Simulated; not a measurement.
# O2H2Na2, r2SCAN: a self-consistent calculation at fixed positions

Program: an electronic-structure code (development build), plane waves with its own PAW datasets. The cell is strained, with displaced atoms. It was generated, and needn't be a real material.

## Input

Lengths are in Å, energies in eV and positions fractional. Keys for the starting density, mixing and convergence are left out.

```yaml
crystal:
  lattice:
    - [3.458101, -0.036183, 0.045]
    - [-0.037264, 3.428266, -0.10058]
    - [1.395526, -0.180709, 5.684603]
  atoms:
    - { symbol: O, position: [0.158654, 0.261189, 0.243429] }
    - { symbol: O, position: [0.820052, 0.746832, 0.757267] }
    - { symbol: H, position: [0.072584, 0.256508, 0.388124] }
    - { symbol: H, position: [0.922003, 0.726587, 0.614609] }
    - { symbol: Na, position: [0.321542, 0.247938, 0.825466] }
    - { symbol: Na, position: [0.692603, 0.748536, 0.169149] }
kpoints:
  mp_grid: { grid: [5, 5, 3], shift: [0.0, 0.0, 0.5] }
magnetization:
  spin_polarized: false
scf:
  occupations: { method: fermi_dirac }
  lower_state_search: "off"
hamiltonian:
  pseudopotentials: { kind: paw }
  xc: r2scan
basis:
  ecutwfc: 500
```

## Result

- Free energy: -4148.2449 eV per cell, -691.3742 eV per atom (its zero depends on the PAW datasets)
- Energy extrapolated to zero smearing: -4148.2449 eV per cell
- Valence electrons: 32
- k-points at the start of the run: 38
- Spin: not polarised

Electrons near each atom are the smooth valence density's integral over a sphere (radii in Å: O 0.95, H 0.66, Na 1.40). The spheres may overlap, only waves up to 11 Å⁻¹ are summed, and the values aren't ionic charges.

| Atom | Electrons |
|---|---|
| O 1 | 5.99 |
| O 2 | 6.00 |
| H 3 | 1.53 |
| H 4 | 1.55 |
| Na 5 | 8.34 |
| Na 6 | 8.34 |

Long-wave Fourier components of the smooth valence density, as the integral over the cell of the density times exp(-iG·r), in electrons:

| h k l | d, Å | Re | Im |
|---|---|---|---|
| 0 0 1 | 5.659 | 6.93 | 0.13 |
| 0 1 0 | 3.423 | -0.53 | 0.01 |
| 1 0 0 | 3.348 | 0.34 | 0.60 |
| 1 0 1 | 3.261 | -0.79 | -0.79 |
| 0 1 -1 | 3.008 | -1.72 | -0.10 |
| 0 1 1 | 2.856 | 1.99 | 0.55 |
| 0 0 2 | 2.829 | -16.3 | -0.21 |
| 1 0 -1 | 2.609 | -5.34 | 1.27 |
| 1 0 2 | 2.490 | 8.14 | -0.40 |
| 1 -1 1 | 2.410 | 14.0 | 0.01 |
| 1 -1 0 | 2.401 | 17.8 | -0.04 |
| 1 1 0 | 2.386 | -18.2 | 0.05 |
| 1 1 1 | 2.316 | -12.9 | 0.00 |
| 0 1 -2 | 2.246 | -9.54 | 0.16 |

This state isn't known to be the ground state.
